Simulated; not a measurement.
# TiNiO2, r2SCANh: a self-consistent calculation at fixed positions

Program: an electronic-structure code (development build), plane waves with its own PAW datasets. The cell is a known structure type with other elements put in, at an estimated volume. It was generated, and needn't be a real material.

## Input

Lengths are in Å, energies in eV and positions fractional. Keys for the starting density, mixing and convergence are left out.

```yaml
crystal:
  lattice:
    - [1.44281, 2.499017, 0.0]
    - [-1.44281, 2.499017, 0.0]
    - [0.0, -1.666012, 6.045094]
  atoms:
    - { symbol: Ti, position: [0.0, 0.0, 0.0], spin: 1.0 }
    - { symbol: Ni, position: [0.5, 0.5, 0.5], spin: -2.0 }
    - { symbol: O, position: [0.11215, 0.11215, 0.33645] }
    - { symbol: O, position: [0.88785, 0.88785, 0.66355] }
kpoints:
  mp_grid: { grid: [4, 4, 2], shift: [0, 0, 0] }
magnetization:
  spin_polarized: true
scf:
  occupations: { method: fermi_dirac }
hamiltonian:
  pseudopotentials: { kind: paw }
  xc: r2scanh
basis:
  ecutwfc: 500
```

## Result

The hybrid ran on the mesh above. Its free energy and density were then corrected to a 7×7×3 mesh, by adding the change that an r2SCAN run showed between the two meshes.

- Free energy: -9485.0872 eV per cell, -2371.2718 eV per atom (its zero depends on the PAW datasets)
- Valence electrons: 42
- k-points at the start of the run: 14
- Spin: collinear
- Total spin moment of the cell: about -1.8 μB

Electrons near each atom are the smooth valence density's integral over a sphere (radii in Å: Ti 1.40, Ni 1.38, O 0.95). The spheres may overlap, only waves up to 11 Å⁻¹ are summed, and the values aren't ionic charges. The spin moments are the program's own, from other spheres that don't overlap.

| Atom | Electrons | Spin moment, μB |
|---|---|---|
| Ti 1 | 11.00 | 0.48 |
| Ni 2 | 18.49 | -1.39 |
| O 3 | 5.78 | -0.01 |
| O 4 | 5.78 | -0.01 |

Long-wave Fourier components of the smooth valence density, as its integral over the cell times exp(-iG·r), in electrons:

| h k l | d, Å | Re | Im |
|---|---|---|---|
| 0 0 1 | 6.045 | -12.1 | 0.00 |
| 0 0 2 | 3.022 | 16.6 | 0.00 |
| 1 0 0 | 2.476 | -0.18 | 0.00 |
| 0 1 0 | 2.476 | -0.18 | 0.00 |
| 1 1 -1 | 2.476 | -0.18 | 0.00 |
| 1 0 -1 | 2.409 | 19.1 | 0.00 |
| 0 1 -1 | 2.409 | 19.1 | 0.00 |
| 1 1 0 | 2.409 | 19.1 | 0.00 |
| 1 0 1 | 2.189 | 10.1 | 0.00 |
| 0 1 1 | 2.189 | 10.1 | 0.00 |
| 1 1 -2 | 2.189 | 10.1 | 0.00 |
| 1 1 1 | 2.058 | -11.6 | 0.00 |
| 0 1 -2 | 2.058 | -11.6 | 0.00 |
| 1 0 -2 | 2.058 | -11.6 | 0.00 |

This state isn't known to be the ground state. A hybrid can settle in a wrong state on a partly filled d or f shell, so these values are doubtful.
